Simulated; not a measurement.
# Lu4Zn4, PBE: a self-consistent calculation at fixed positions

Program: an electronic-structure code (development build), plane waves with its own PAW datasets. The cell is strained, with displaced atoms. It was generated, and needn't be a real material.

## Input

Lengths are in Å, energies in eV and positions fractional. Keys for the starting density, mixing and convergence are left out.

```yaml
crystal:
  lattice:
    - [6.847184, -0.022556, 0.000481]
    - [-0.022556, 6.930811, 0.022006]
    - [0.000241, 0.011003, 3.411732]
  atoms:
    - { symbol: Lu, position: [0.998921, 0.002666, 0.988572] }
    - { symbol: Lu, position: [0.998224, 0.492884, 0.026245] }
    - { symbol: Lu, position: [0.500028, 0.009119, 0.013777] }
    - { symbol: Lu, position: [0.500994, 0.494285, 0.003685] }
    - { symbol: Zn, position: [0.258019, 0.258172, 0.492369] }
    - { symbol: Zn, position: [0.252545, 0.74464, 0.495497] }
    - { symbol: Zn, position: [0.747106, 0.245441, 0.507736] }
    - { symbol: Zn, position: [0.760858, 0.742442, 0.494647] }
kpoints:
  mp_grid: { grid: [3, 3, 5], shift: [0.5, 0.0, 0.0] }
magnetization:
  spin_polarized: false
scf:
  occupations: { method: fermi_dirac }
  lower_state_search: "off"
hamiltonian:
  pseudopotentials: { kind: paw }
  xc: pbe
basis:
  ecutwfc: 420
```

## Result

- Free energy: -72208.4192 eV per cell, -9026.0524 eV per atom (its zero depends on the PAW datasets)
- Energy extrapolated to zero smearing: -72208.3127 eV per cell
- Valence electrons: 148
- k-points at the start of the run: 23
- Spin: not polarised

Electrons near each atom are the smooth valence density's integral over a sphere (radii in Å: Lu 1.40, Zn 1.40). The spheres may overlap, only waves up to 11 Å⁻¹ are summed, and the values aren't ionic charges.

| Atom | Electrons |
|---|---|
| Lu 1 | 22.86 |
| Lu 2 | 22.89 |
| Lu 3 | 22.87 |
| Lu 4 | 22.89 |
| Zn 5 | 11.39 |
| Zn 6 | 11.32 |
| Zn 7 | 11.40 |
| Zn 8 | 11.33 |

Long-wave Fourier components of the smooth valence density, as its integral over the cell times exp(-iG·r), in electrons:

| h k l | d, Å | Re | Im |
|---|---|---|---|
| 0 1 0 | 6.931 | -1.17 | -3.55 |
| 1 0 0 | 6.847 | -0.18 | 0.55 |
| 1 -1 0 | 4.887 | -0.04 | -1.46 |
| 1 1 0 | 4.855 | 0.10 | 2.39 |
| 0 2 0 | 3.465 | 37.5 | -0.83 |
| 2 0 0 | 3.424 | 37.5 | 2.55 |
| 0 0 1 | 3.412 | 37.0 | -4.29 |
| 1 -2 0 | 3.100 | -1.38 | -1.22 |
| 1 2 0 | 3.084 | 1.82 | 2.06 |
| 2 -1 0 | 3.078 | 1.76 | 2.59 |
| 0 1 1 | 3.069 | 1.34 | 0.37 |
| 2 1 0 | 3.062 | 0.00 | -2.71 |
| 1 0 1 | 3.054 | -0.84 | 0.73 |
| 1 0 -1 | 3.053 | 0.68 | 0.14 |

This state isn't known to be the ground state.
